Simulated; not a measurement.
# Pb4O4H4I4, r2SCAN: a self-consistent calculation at fixed positions

Program: an electronic-structure code (development build), plane waves with its own PAW datasets. The cell is strained, with displaced atoms. It was generated, and needn't be a real material.

## Input

Lengths are in Å, energies in eV and positions fractional. Keys for the starting density, mixing and convergence are left out.

```yaml
crystal:
  lattice:
    - [7.647099, -0.056237, 0.046918]
    - [-0.030264, 4.089502, 0.002863]
    - [0.062796, 0.007121, 10.114516]
  atoms:
    - { symbol: Pb, position: [0.820432, 0.246964, 0.581791] }
    - { symbol: Pb, position: [0.685926, 0.739682, 0.081249] }
    - { symbol: Pb, position: [0.316834, 0.25133, 0.916382] }
    - { symbol: Pb, position: [0.179388, 0.753503, 0.419797] }
    - { symbol: O, position: [0.878859, 0.749109, 0.472638] }
    - { symbol: O, position: [0.614663, 0.249425, 0.973349] }
    - { symbol: O, position: [0.386624, 0.752384, 0.026482] }
    - { symbol: O, position: [0.116115, 0.26051, 0.526763] }
    - { symbol: H, position: [0.758597, 0.747671, 0.407073] }
    - { symbol: H, position: [0.743165, 0.248191, 0.910651] }
    - { symbol: H, position: [0.257481, 0.745446, 0.090747] }
    - { symbol: H, position: [0.246381, 0.253919, 0.594353] }
    - { symbol: I, position: [0.545711, 0.253966, 0.323648] }
    - { symbol: I, position: [0.953317, 0.737185, 0.825017] }
    - { symbol: I, position: [0.040841, 0.252629, 0.182949] }
    - { symbol: I, position: [0.452263, 0.743854, 0.678191] }
kpoints:
  mp_grid: { grid: [3, 5, 2], shift: [0.5, 0.0, 0.0] }
magnetization:
  spin_polarized: false
scf:
  occupations: { method: fermi_dirac, width: 0.0244 }
  lower_state_search: "off"
hamiltonian:
  pseudopotentials: { kind: paw }
  xc: r2scan
basis:
  ecutwfc: 500
```

## Result

- Free energy: -80136.5951 eV per cell, -5008.5372 eV per atom (its zero depends on the PAW datasets)
- Energy extrapolated to zero smearing: -80136.5951 eV per cell
- Valence electrons: 152
- k-points at the start of the run: 16
- Spin: not polarised

Electrons near each atom are the smooth valence density's integral over a sphere (radii in Å: Pb 1.40, O 0.95, H 0.66, I 1.40). The spheres may overlap, only waves up to 11 Å⁻¹ are summed, and the values aren't ionic charges.

| Atom | Electrons |
|---|---|
| Pb 1 | 11.89 |
| Pb 2 | 11.88 |
| Pb 3 | 11.87 |
| Pb 4 | 11.89 |
| O 5 | 5.74 |
| O 6 | 5.71 |
| O 7 | 5.70 |
| O 8 | 5.70 |
| H 9 | 0.71 |
| H 10 | 0.68 |
| H 11 | 0.66 |
| H 12 | 0.61 |
| I 13 | 15.15 |
| I 14 | 15.15 |
| I 15 | 15.14 |
| I 16 | 15.14 |

Long-wave Fourier components of the smooth valence density, as the integral over the cell of the density times exp(-iG·r), in electrons:

| h k l | d, Å | Re | Im |
|---|---|---|---|
| 0 0 1 | 10.114 | -0.39 | -0.02 |
| 1 0 0 | 7.646 | 0.62 | 0.62 |
| 1 0 1 | 6.136 | -7.78 | -0.03 |
| 1 0 -1 | 6.063 | -9.46 | 1.11 |
| 0 0 2 | 5.057 | 9.65 | 1.16 |
| 1 0 2 | 4.242 | 11.9 | 0.67 |
| 1 0 -2 | 4.194 | -12.4 | 0.17 |
| 0 1 0 | 4.089 | -2.63 | -0.06 |
| 2 0 0 | 3.823 | 16.3 | 1.27 |
| 0 1 1 | 3.793 | -21.3 | -0.01 |
| 0 1 -1 | 3.789 | 20.1 | 1.30 |
| 1 -1 0 | 3.628 | -0.33 | -0.41 |
| 2 0 1 | 3.591 | -32.1 | -0.06 |
| 1 1 0 | 3.584 | -0.29 | -0.51 |

This state isn't known to be the ground state.
